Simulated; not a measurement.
# Be4Ga2O8, a composed functional: a self-consistent calculation at fixed positions

Program: an electronic-structure code (development build), plane waves with its own PAW datasets. The cell is a known structure type with other elements put in, then strained and with its atoms displaced. It was generated, and needn't be a real material.

## Input

Lengths are in Å, energies in eV and positions fractional. Keys for the starting density, mixing and convergence are left out.

```yaml
crystal:
  lattice:
    - [-3.386311, 3.415492, 3.158983]
    - [3.347383, -3.400039, 3.100033]
    - [3.388543, 3.402272, -3.142232]
  atoms:
    - { symbol: Be, position: [0.371907, 0.280424, 0.40009] }
    - { symbol: Be, position: [0.720825, 0.124611, 0.09368] }
    - { symbol: Be, position: [0.875338, 0.974117, 0.59444] }
    - { symbol: Be, position: [0.024416, 0.619162, 0.901873] }
    - { symbol: Ga, position: [0.498192, 0.497533, 0.003448] }
    - { symbol: Ga, position: [0.241516, 0.747133, 0.495689] }
    - { symbol: O, position: [0.633443, 0.445565, 0.797915] }
    - { symbol: O, position: [0.55415, 0.351533, 0.176768] }
    - { symbol: O, position: [0.650703, 0.828553, 0.206282] }
    - { symbol: O, position: [0.165913, 0.382441, 0.822523] }
    - { symbol: O, position: [0.128534, 0.420343, 0.319112] }
    - { symbol: O, position: [0.193523, 0.876067, 0.295715] }
    - { symbol: O, position: [0.106347, 0.80916, 0.685583] }
    - { symbol: O, position: [0.58661, 0.903403, 0.710027] }
kpoints:
  mp_grid: { grid: [4, 4, 4], shift: [0.5, 0.0, 0.5] }
magnetization:
  spin_polarized: false
scf:
  occupations: { method: fermi_dirac }
  lower_state_search: "off"
hamiltonian:
  pseudopotentials: { kind: paw }
  xc:
    exchange: { pbe: { weight: 1.0, kappa: 1.283, mu: 0.2305 } }
    correlation: lyp
basis:
  ecutwfc: 420
```

## Result

- Free energy: -12516.4919 eV per cell, -894.0351 eV per atom (its zero depends on the PAW datasets)
- Energy extrapolated to zero smearing: -12516.3508 eV per cell
- Valence electrons: 82
- k-points at the start of the run: 32
- Spin: not polarised

Electrons near each atom are the smooth valence density's integral over a sphere (radii in Å: Be 1.31, Ga 1.40, O 0.95). The spheres may overlap, only waves up to 11 Å⁻¹ are summed, and the values aren't ionic charges.

| Atom | Electrons |
|---|---|
| Be 1 | 1.95 |
| Be 2 | 1.96 |
| Be 3 | 1.95 |
| Be 4 | 2.10 |
| Ga 5 | 17.27 |
| Ga 6 | 17.19 |
| O 7 | 5.84 |
| O 8 | 5.94 |
| O 9 | 5.91 |
| O 10 | 5.87 |
| O 11 | 5.91 |
| O 12 | 5.90 |
| O 13 | 5.90 |
| O 14 | 5.81 |

Long-wave Fourier components of the smooth valence density, as its integral over the cell times exp(-iG·r), in electrons:

| h k l | d, Å | Re | Im |
|---|---|---|---|
| 0 0 1 | 4.793 | 0.60 | -0.45 |
| 1 -1 0 | 4.790 | -0.27 | -0.34 |
| 1 0 0 | 4.622 | -13.2 | -14.0 |
| 1 0 -1 | 4.614 | -13.9 | 13.5 |
| 0 1 -1 | 4.599 | -14.3 | -14.5 |
| 0 1 0 | 4.557 | -14.3 | 13.9 |
| 1 -1 1 | 3.409 | 21.9 | -0.64 |
| 1 -1 -1 | 3.368 | 21.8 | 0.98 |
| 1 1 -1 | 3.129 | -0.19 | 0.03 |
| 2 -1 0 | 2.746 | -14.2 | 14.4 |
| 0 1 -2 | 2.737 | -13.6 | 12.3 |
| 1 0 1 | 2.735 | -15.0 | 13.8 |
| 2 -1 -1 | 2.733 | -13.0 | -13.2 |
| 1 0 -2 | 2.730 | -13.6 | -14.8 |

This state isn't known to be the ground state.
